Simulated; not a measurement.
# Mn2Br6Cu2, LDA: a self-consistent calculation at fixed positions

Program: an electronic-structure code (development build), plane waves with its own PAW datasets. The cell is disordered. It was generated, and needn't be a real material.

## Input

Lengths are in Å, energies in eV and positions fractional. Keys for the starting density, mixing and convergence are left out.

```yaml
crystal:
  lattice:
    - [6.50288, -0.909499, -1.097146]
    - [0.121944, 6.038628, -0.332303]
    - [1.120173, 0.785843, 6.558015]
  atoms:
    - { symbol: Mn, position: [0.289977, 0.150187, 0.885924] }
    - { symbol: Mn, position: [0.609171, 0.416565, 0.167534] }
    - { symbol: Br, position: [0.537301, 0.574935, 0.717324] }
    - { symbol: Br, position: [0.151643, 0.749226, 0.649429] }
    - { symbol: Br, position: [0.685545, 0.939747, 0.964272] }
    - { symbol: Br, position: [0.899668, 0.367567, 0.82865] }
    - { symbol: Br, position: [0.196814, 0.594376, 0.09375] }
    - { symbol: Br, position: [0.381709, 0.969442, 0.311113] }
    - { symbol: Cu, position: [0.075723, 0.263579, 0.439229] }
    - { symbol: Cu, position: [0.794322, 0.828083, 0.393407] }
kpoints:
  mp_grid: { grid: [3, 3, 3], shift: [0.0, 0.0, 0.5] }
magnetization:
  spin_polarized: false
scf:
  occupations: { method: fermi_dirac }
  lower_state_search: "off"
hamiltonian:
  pseudopotentials: { kind: paw }
  xc: lda
basis:
  ecutwfc: 420
```

## Result

- Free energy: -36943.6541 eV per cell, -3694.3654 eV per atom (its zero depends on the PAW datasets)
- Energy extrapolated to zero smearing: -36943.1846 eV per cell
- Valence electrons: 110
- k-points at the start of the run: 14
- Spin: not polarised

Electrons near each atom are the smooth valence density's integral over a sphere (radii in Å: Mn 1.40, Br 1.40, Cu 1.40). The spheres may overlap, only waves up to 11 Å⁻¹ are summed, and the values aren't ionic charges.

| Atom | Electrons |
|---|---|
| Mn 1 | 13.66 |
| Mn 2 | 13.67 |
| Br 3 | 5.93 |
| Br 4 | 5.91 |
| Br 5 | 5.90 |
| Br 6 | 5.92 |
| Br 7 | 5.94 |
| Br 8 | 5.91 |
| Cu 9 | 17.88 |
| Cu 10 | 17.91 |

Long-wave Fourier components of the smooth valence density, as its integral over the cell times exp(-iG·r), in electrons:

| h k l | d, Å | Re | Im |
|---|---|---|---|
| 0 0 1 | 6.684 | -6.94 | -12.4 |
| 1 0 0 | 6.618 | 4.50 | 0.34 |
| 0 1 0 | 6.001 | 0.33 | -9.27 |
| 1 0 -1 | 4.719 | -37.7 | -6.59 |
| 1 -1 0 | 4.703 | 23.2 | 2.22 |
| 1 0 1 | 4.687 | -7.71 | -4.49 |
| 0 1 1 | 4.619 | -2.82 | -6.48 |
| 0 1 -1 | 4.327 | -9.14 | -9.76 |
| 1 1 0 | 4.226 | -17.9 | -9.55 |
| 1 -1 -1 | 3.952 | -15.2 | -12.2 |
| 1 -1 1 | 3.748 | -9.52 | -28.0 |
| 1 1 1 | 3.642 | 16.1 | 3.34 |
| 1 1 -1 | 3.507 | 5.16 | 4.59 |
| 0 0 2 | 3.342 | 6.36 | 25.5 |

This state isn't known to be the ground state.
